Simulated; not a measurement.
# Si2Au2Tm2, PBE: a self-consistent calculation at fixed positions

Program: an electronic-structure code (development build), plane waves with its own PAW datasets. The cell is a known structure type with other elements put in, then strained and with its atoms displaced. It was generated, and needn't be a real material.

## Input

Lengths are in Å, energies in eV and positions fractional. Keys for the starting density, mixing and convergence are left out.

```yaml
crystal:
  lattice:
    - [-2.371197, 3.501252, 3.68063]
    - [4.449778, -0.045663, -0.127567]
    - [2.298262, 3.595646, -3.810532]
  atoms:
    - { symbol: Si, position: [0.676167, 0.331025, 0.967035] }
    - { symbol: Si, position: [0.010448, 0.378751, 0.34037] }
    - { symbol: Au, position: [0.250085, 0.031477, 0.217225] }
    - { symbol: Au, position: [0.810087, 0.947011, 0.788202] }
    - { symbol: Tm, position: [0.64245, 0.612488, 0.362355] }
    - { symbol: Tm, position: [0.221442, 0.642138, 0.857608] }
kpoints:
  mp_grid: { grid: [4, 5, 4], shift: [0.5, 0.0, 0.5] }
magnetization:
  spin_polarized: false
scf:
  occupations: { method: fermi_dirac }
  lower_state_search: "off"
hamiltonian:
  pseudopotentials: { kind: paw }
  xc: pbe
basis:
  ecutwfc: 420
```

## Result

- Free energy: -53396.5383 eV per cell, -8899.4230 eV per atom (its zero depends on the PAW datasets)
- Energy extrapolated to zero smearing: -53396.1795 eV per cell
- Valence electrons: 92
- k-points at the start of the run: 40
- Spin: not polarised

Electrons near each atom are the smooth valence density's integral over a sphere (radii in Å: Si 1.40, Au 1.40, Tm 1.40). The spheres may overlap, only waves up to 11 Å⁻¹ are summed, and the values aren't ionic charges.

| Atom | Electrons |
|---|---|
| Si 1 | 3.67 |
| Si 2 | 3.51 |
| Au 3 | 18.10 |
| Au 4 | 18.10 |
| Tm 5 | 20.98 |
| Tm 6 | 21.02 |

Long-wave Fourier components of the smooth valence density, as its integral over the cell times exp(-iG·r), in electrons:

| h k l | d, Å | Re | Im |
|---|---|---|---|
| 0 0 1 | 5.204 | 7.83 | -1.51 |
| 1 0 0 | 5.009 | -1.50 | -2.94 |
| 1 -1 -1 | 3.906 | 12.8 | 23.6 |
| 1 -1 0 | 3.803 | 11.4 | 1.92 |
| 0 1 1 | 3.728 | -2.35 | 2.75 |
| 0 1 0 | 3.707 | -0.15 | 24.1 |
| 1 0 -1 | 3.675 | 10.8 | -32.0 |
| 1 0 1 | 3.546 | 6.48 | -3.80 |
| 1 -1 -2 | 2.713 | 4.54 | -2.87 |
| 2 -1 -1 | 2.683 | 16.5 | -13.0 |
| 0 1 2 | 2.626 | -36.2 | -25.3 |
| 2 -1 0 | 2.624 | -16.8 | 34.0 |
| 1 -1 1 | 2.612 | -39.5 | -10.8 |
| 0 1 -1 | 2.604 | 12.8 | -0.21 |

This state isn't known to be the ground state.
